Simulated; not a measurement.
# HgPr, PBE: a self-consistent calculation at fixed positions

Program: an electronic-structure code (development build), plane waves with its own PAW datasets. The cell is a known structure type with other elements put in, then strained and with its atoms displaced. It was generated, and needn't be a real material.

## Input

Lengths are in Å, energies in eV and positions fractional. Keys for the starting density, mixing and convergence are left out.

```yaml
crystal:
  lattice:
    - [0.000733, 3.021181, 3.022545]
    - [3.025733, -0.000855, 3.024133]
    - [3.024495, 3.021531, 0.000383]
  atoms:
    - { symbol: Hg, position: [0.058853, 0.954497, 0.008036] }
    - { symbol: Pr, position: [0.548258, 0.522043, 0.480409] }
kpoints:
  mp_grid: { grid: [5, 5, 5], shift: [0.0, 0.0, 0.0] }
magnetization:
  spin_polarized: false
scf:
  occupations: { method: fermi_dirac }
  lower_state_search: "off"
hamiltonian:
  pseudopotentials: { kind: paw }
  xc: pbe
basis:
  ecutwfc: 420
```

## Result

- Free energy: -20747.4115 eV per cell, -10373.7058 eV per atom (its zero depends on the PAW datasets)
- Energy extrapolated to zero smearing: -20747.1569 eV per cell
- Valence electrons: 33
- k-points at the start of the run: 63
- Spin: not polarised

Electrons near each atom are the smooth valence density's integral over a sphere (radii in Å: Hg 1.40, Pr 1.40). The spheres may overlap, only waves up to 11 Å⁻¹ are summed, and the values aren't ionic charges.

| Atom | Electrons |
|---|---|
| Hg 1 | 18.81 |
| Pr 2 | 10.47 |

Long-wave Fourier components of the smooth valence density, as its integral over the cell times exp(-iG·r), in electrons:

| h k l | d, Å | Re | Im |
|---|---|---|---|
| 0 1 0 | 3.492 | 6.71 | 4.92 |
| 1 1 1 | 3.491 | 7.43 | 0.26 |
| 0 0 1 | 3.490 | 7.25 | -1.55 |
| 1 0 0 | 3.490 | 6.58 | -3.04 |
| 0 1 1 | 3.025 | 17.8 | 2.85 |
| 1 1 0 | 3.023 | 17.6 | -3.43 |
| 1 0 1 | 3.022 | 16.9 | -6.13 |
| 1 2 1 | 2.139 | 11.1 | -0.04 |
| 1 -1 0 | 2.138 | 9.68 | -5.66 |
| 0 1 -1 | 2.138 | 10.9 | 2.03 |
| 1 1 2 | 2.138 | 11.3 | -2.14 |
| 1 0 -1 | 2.138 | 10.8 | -3.90 |
| 2 1 1 | 2.137 | 9.86 | -5.84 |
| 0 2 1 | 1.824 | 3.90 | 3.57 |

This state isn't known to be the ground state.
